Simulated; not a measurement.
# Ru3U, PBE: a self-consistent calculation at fixed positions

Program: an electronic-structure code (development build), plane waves with its own PAW datasets. The cell matches entry 1527902 of the Crystallography Open Database, at 1.025 times its volume per atom.

## Input

Lengths are in Å, energies in eV and positions fractional. Keys for the starting density, mixing and convergence are left out.

```yaml
crystal:
  lattice:
    - [4.010307, 0.0, 0.0]
    - [0.0, 4.010307, 0.0]
    - [0.0, 0.0, 4.010307]
  atoms:
    - { symbol: Ru, position: [0.0, 0.5, 0.5] }
    - { symbol: Ru, position: [0.5, 0.0, 0.5] }
    - { symbol: Ru, position: [0.5, 0.5, 0.0] }
    - { symbol: U, position: [0.0, 0.0, 0.0] }
kpoints:
  mp_grid: { grid: [5, 5, 5], shift: [0.0, 0.0, 0.0] }
magnetization:
  spin_polarized: false
scf:
  occupations: { method: fermi_dirac, width: 0.0301 }
  lower_state_search: "off"
hamiltonian:
  pseudopotentials: { kind: paw }
  xc: pbe
basis:
  ecutwfc: 420
```

## Result

- Free energy: -31727.8449 eV per cell, -7931.9612 eV per atom (its zero depends on the PAW datasets)
- Energy extrapolated to zero smearing: -31727.8382 eV per cell
- Valence electrons: 62
- k-points at the start of the run: 10
- Spin: not polarised

Electrons near each atom are the smooth valence density's integral over a sphere (radii in Å: Ru 1.40, U 1.40). The spheres may overlap, only waves up to 11 Å⁻¹ are summed, and the values aren't ionic charges.

| Atom | Electrons |
|---|---|
| Ru 1 | 15.32 |
| Ru 2 | 15.32 |
| Ru 3 | 15.32 |
| U 4 | 11.26 |

Long-wave Fourier components of the smooth valence density, as the integral over the cell of the density times exp(-iG·r), in electrons:

| h k l | d, Å | Re | Im |
|---|---|---|---|
| 0 0 1 | 4.010 | -3.85 | 0.00 |
| 0 1 0 | 4.010 | -3.85 | 0.00 |
| 1 0 0 | 4.010 | -3.85 | 0.00 |
| 0 1 1 | 2.836 | -4.26 | 0.00 |
| 0 1 -1 | 2.836 | -4.26 | 0.00 |
| 1 0 1 | 2.836 | -4.26 | 0.00 |
| 1 0 -1 | 2.836 | -4.26 | 0.00 |
| 1 1 0 | 2.836 | -4.26 | 0.00 |
| 1 -1 0 | 2.836 | -4.26 | 0.00 |
| 1 1 1 | 2.315 | 24.6 | 0.00 |
| 1 1 -1 | 2.315 | 24.6 | 0.00 |
| 1 -1 1 | 2.315 | 24.6 | 0.00 |
| 1 -1 -1 | 2.315 | 24.6 | 0.00 |
| 0 0 2 | 2.005 | 19.2 | 0.00 |

This state isn't known to be the ground state.
